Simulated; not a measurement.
# YbGe2Au2, PBE: a self-consistent calculation at fixed positions

Program: an electronic-structure code (development build), plane waves with its own PAW datasets. The cell is a known structure type with other elements put in, then strained and with its atoms displaced. It was generated, and needn't be a real material.

## Input

Lengths are in Å, energies in eV and positions fractional. Keys for the starting density, mixing and convergence are left out.

```yaml
crystal:
  lattice:
    - [-0.008307, 4.268518, -0.034353]
    - [4.338737, -0.008307, 0.005602]
    - [2.158676, 2.170203, -5.047901]
  atoms:
    - { symbol: Yb, position: [0.000581, 0.990733, 0.014473] }
    - { symbol: Ge, position: [0.383576, 0.382313, 0.245218] }
    - { symbol: Ge, position: [0.617145, 0.622444, 0.752873] }
    - { symbol: Au, position: [0.751779, 0.252662, 0.504118] }
    - { symbol: Au, position: [0.256714, 0.747352, 0.499141] }
kpoints:
  mp_grid: { grid: [5, 5, 4], shift: [0.0, 0.0, 0.5] }
magnetization:
  spin_polarized: false
scf:
  occupations: { method: methfessel_paxton, width: 0.1169 }
  lower_state_search: "off"
hamiltonian:
  pseudopotentials: { kind: paw }
  xc: pbe
basis:
  ecutwfc: 420
```

## Result

- Free energy: -48685.2264 eV per cell, -9737.0453 eV per atom (its zero depends on the PAW datasets)
- Energy extrapolated to zero smearing: -48685.2265 eV per cell
- Valence electrons: 90
- k-points at the start of the run: 50
- Spin: not polarised

Electrons near each atom are the smooth valence density's integral over a sphere (radii in Å: Yb 1.40, Ge 1.40, Au 1.40). The spheres may overlap, only waves up to 11 Å⁻¹ are summed, and the values aren't ionic charges.

| Atom | Electrons |
|---|---|
| Yb 1 | 22.01 |
| Ge 2 | 13.34 |
| Ge 3 | 13.36 |
| Au 4 | 18.17 |
| Au 5 | 18.17 |

Long-wave Fourier components of the smooth valence density, as its integral over the cell times exp(-iG·r), in electrons:

| h k l | d, Å | Re | Im |
|---|---|---|---|
| 0 0 1 | 5.033 | -10.6 | -1.54 |
| 0 1 0 | 3.988 | 2.20 | 1.35 |
| 0 1 1 | 3.981 | 4.20 | -0.49 |
| 1 0 1 | 3.952 | 3.52 | -1.84 |
| 1 0 0 | 3.907 | 1.94 | -0.02 |
| 1 -1 0 | 3.049 | 12.3 | -0.14 |
| 1 1 1 | 3.037 | 12.3 | 0.06 |
| 1 0 2 | 2.659 | 28.0 | -2.70 |
| 0 1 -1 | 2.658 | 27.0 | 2.02 |
| 0 1 2 | 2.651 | 26.5 | -1.89 |
| 1 -1 1 | 2.623 | 35.4 | -3.05 |
| 1 0 -1 | 2.618 | 27.1 | 1.21 |
| 1 1 2 | 2.611 | 34.6 | -2.87 |
| 1 -1 -1 | 2.592 | 35.9 | 0.10 |

This state isn't known to be the ground state.
